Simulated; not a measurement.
# W4Al4, r2SCAN: a self-consistent calculation at fixed positions

Program: an electronic-structure code (development build), plane waves with its own PAW datasets. The cell is a known structure type with other elements put in, at an estimated volume. It was generated, and needn't be a real material.

## Input

Lengths are in Å, energies in eV and positions fractional. Keys for the starting density, mixing and convergence are left out.

```yaml
crystal:
  lattice:
    - [6.102084, 0.0, 0.0]
    - [0.0, 5.609522, 0.0]
    - [0.0, 0.0, 3.177126]
  atoms:
    - { symbol: W, position: [0.175, 0.0, 0.25], spin: 1.0 }
    - { symbol: W, position: [0.825, 0.0, 0.75], spin: 1.0 }
    - { symbol: W, position: [0.675, 0.5, 0.75], spin: 1.0 }
    - { symbol: W, position: [0.325, 0.5, 0.25], spin: 1.0 }
    - { symbol: Al, position: [0.62, 0.2, 0.25] }
    - { symbol: Al, position: [0.38, 0.8, 0.75] }
    - { symbol: Al, position: [0.12, 0.3, 0.75] }
    - { symbol: Al, position: [0.88, 0.7, 0.25] }
kpoints:
  mp_grid: { grid: [3, 3, 6], shift: [0.0, 0.5, 0.0] }
magnetization:
  spin_polarized: true
scf:
  occupations: { method: fermi_dirac }
hamiltonian:
  pseudopotentials: { kind: paw }
  xc: r2scan
basis:
  ecutwfc: 500
```

## Result

- Free energy: -43739.0070 eV per cell, -5467.3759 eV per atom (its zero depends on the PAW datasets)
- Energy extrapolated to zero smearing: -43738.9366 eV per cell
- Valence electrons: 68
- k-points at the start of the run: 16
- Spin: collinear, with every site's spin moment under 0.01 μB

Electrons near each atom are the smooth valence density's integral over a sphere (radii in Å: W 1.40, Al 1.40). The spheres may overlap, only waves up to 11 Å⁻¹ are summed, and the values aren't ionic charges.

| Atom | Electrons |
|---|---|
| W 1 | 13.21 |
| W 2 | 13.21 |
| W 3 | 13.21 |
| W 4 | 13.21 |
| Al 5 | 3.42 |
| Al 6 | 3.42 |
| Al 7 | 3.42 |
| Al 8 | 3.42 |

Long-wave Fourier components of the smooth valence density, as its integral over the cell times exp(-iG·r), in electrons:

| h k l | d, Å | Re | Im |
|---|---|---|---|
| 1 1 0 | 4.130 | 16.8 | 0.00 |
| 1 -1 0 | 4.130 | 16.8 | 0.00 |
| 2 0 0 | 3.051 | -17.8 | 0.00 |
| 1 0 1 | 2.818 | -23.3 | 0.00 |
| 1 0 -1 | 2.818 | 23.3 | 0.00 |
| 0 2 0 | 2.805 | 25.9 | 0.00 |
| 2 1 0 | 2.680 | -1.31 | 0.00 |
| 2 -1 0 | 2.680 | 1.31 | 0.00 |
| 1 2 0 | 2.548 | 0.42 | 0.00 |
| 1 -2 0 | 2.548 | -0.42 | 0.00 |
| 1 1 1 | 2.518 | 0.38 | 0.00 |
| 1 1 -1 | 2.518 | -0.38 | 0.00 |
| 1 -1 1 | 2.518 | -0.38 | 0.00 |
| 1 -1 -1 | 2.518 | 0.38 | 0.00 |

This state isn't known to be the ground state.
